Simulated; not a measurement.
# ErBr6LiRb2, revPBE +U: a self-consistent calculation at fixed positions

Program: an electronic-structure code (development build), plane waves with its own PAW datasets. The cell is a known structure type with other elements put in, at an estimated volume. It was generated, and needn't be a real material.

## Input

Lengths are in Å, energies in eV and positions fractional. Keys for the starting density, mixing and convergence are left out.

```yaml
crystal:
  lattice:
    - [0.0, 7.69256061, 0.0]
    - [7.69256061, 0.0, 0.0]
    - [3.84628031, 3.84628031, -5.51138633]
  atoms:
    - { symbol: Er, position: [0.0, 0.0, 0.0] }
    - { symbol: Br, position: [0.2501, 0.2501, 0.4998] }
    - { symbol: Br, position: [0.7499, 0.7499, 0.5002] }
    - { symbol: Li, position: [0.5, 0.5, 0.0] }
    - { symbol: Br, position: [0.2507, 0.2507, 0.0] }
    - { symbol: Br, position: [0.2507, 0.7493, 0.0] }
    - { symbol: Br, position: [0.7493, 0.7493, 0.0] }
    - { symbol: Br, position: [0.7493, 0.2507, 0.0] }
    - { symbol: Rb, position: [0.75, 0.25, 0.5] }
    - { symbol: Rb, position: [0.25, 0.75, 0.5] }
  symmetry: { detect: false, time_reversal: true }
kpoints:
  mp_grid: { grid: [3, 3, 3], shift: [0.0, 0.0, 0.0] }
magnetization:
  spin_polarized: true
scf:
  occupations: { method: fermi_dirac, width: 0.0339 }
  lower_state_search: "off"
hamiltonian:
  pseudopotentials: { kind: paw }
  xc: revpbe
  hubbard: { projectors: atomic, sites: [{ species: Er, l: f, u_eff: 6.79 }] }
basis:
  ecutwfc: 420
```

## Result

- Free energy: -35588.1506 eV per cell, -3558.8151 eV per atom (its zero depends on the PAW datasets)
- Energy extrapolated to zero smearing: -35588.1506 eV per cell
- Valence electrons: 85
- k-points at the start of the run: 14
- Spin: collinear
- Total spin moment of the cell: about 3.0 μB

Electrons near each atom are the smooth valence density's integral over a sphere (radii in Å: Er 1.40, Br 1.40, Li 1.40, Rb 1.40). The spheres may overlap, only waves up to 11 Å⁻¹ are summed, and the values aren't ionic charges. The spin moments are the program's own, from other spheres that don't overlap.

| Atom | Electrons | Spin moment, μB |
|---|---|---|
| Er 1 | 19.79 | 3.00 |
| Br 2 | 6.15 | 0.00 |
| Br 3 | 6.15 | 0.00 |
| Li 4 | 2.52 | 0.00 |
| Br 5 | 6.16 | 0.00 |
| Br 6 | 6.16 | 0.00 |
| Br 7 | 6.16 | 0.00 |
| Br 8 | 6.16 | 0.00 |
| Rb 9 | 7.44 | 0.00 |
| Rb 10 | 7.44 | 0.00 |

Eigenvalues of the Hubbard occupation matrices (spin up; spin down):

- Er 1 4f: 1.00 1.00 1.00 1.00 1.00 1.00 1.00; 0.00 0.01 0.02 1.00 1.00 1.00 1.00

Long-wave Fourier components of the smooth valence density, as its integral over the cell times exp(-iG·r), in electrons:

| h k l | d, Å | Re | Im |
|---|---|---|---|
| 0 1 1 | 6.308 | 16.8 | 0.00 |
| 1 0 1 | 6.308 | 16.8 | 0.00 |
| 0 1 0 | 6.308 | 16.8 | 0.00 |
| 1 0 0 | 6.308 | 16.8 | 0.00 |
| 0 0 1 | 5.511 | 18.4 | 0.00 |
| 1 1 1 | 5.439 | 18.4 | 0.00 |
| 1 -1 0 | 5.439 | 18.4 | 0.00 |
| 1 1 2 | 3.872 | 20.8 | 0.00 |
| 1 -1 1 | 3.872 | 20.8 | 0.00 |
| 1 -1 -1 | 3.872 | 20.8 | 0.00 |
| 1 1 0 | 3.872 | 20.8 | 0.00 |
| 0 2 1 | 3.846 | 20.8 | 0.00 |
| 2 0 1 | 3.846 | 20.8 | 0.00 |
| 0 1 2 | 3.316 | 13.3 | 0.00 |

This state isn't known to be the ground state. An open f shell has many self-consistent states, and a run often ends in a higher one.
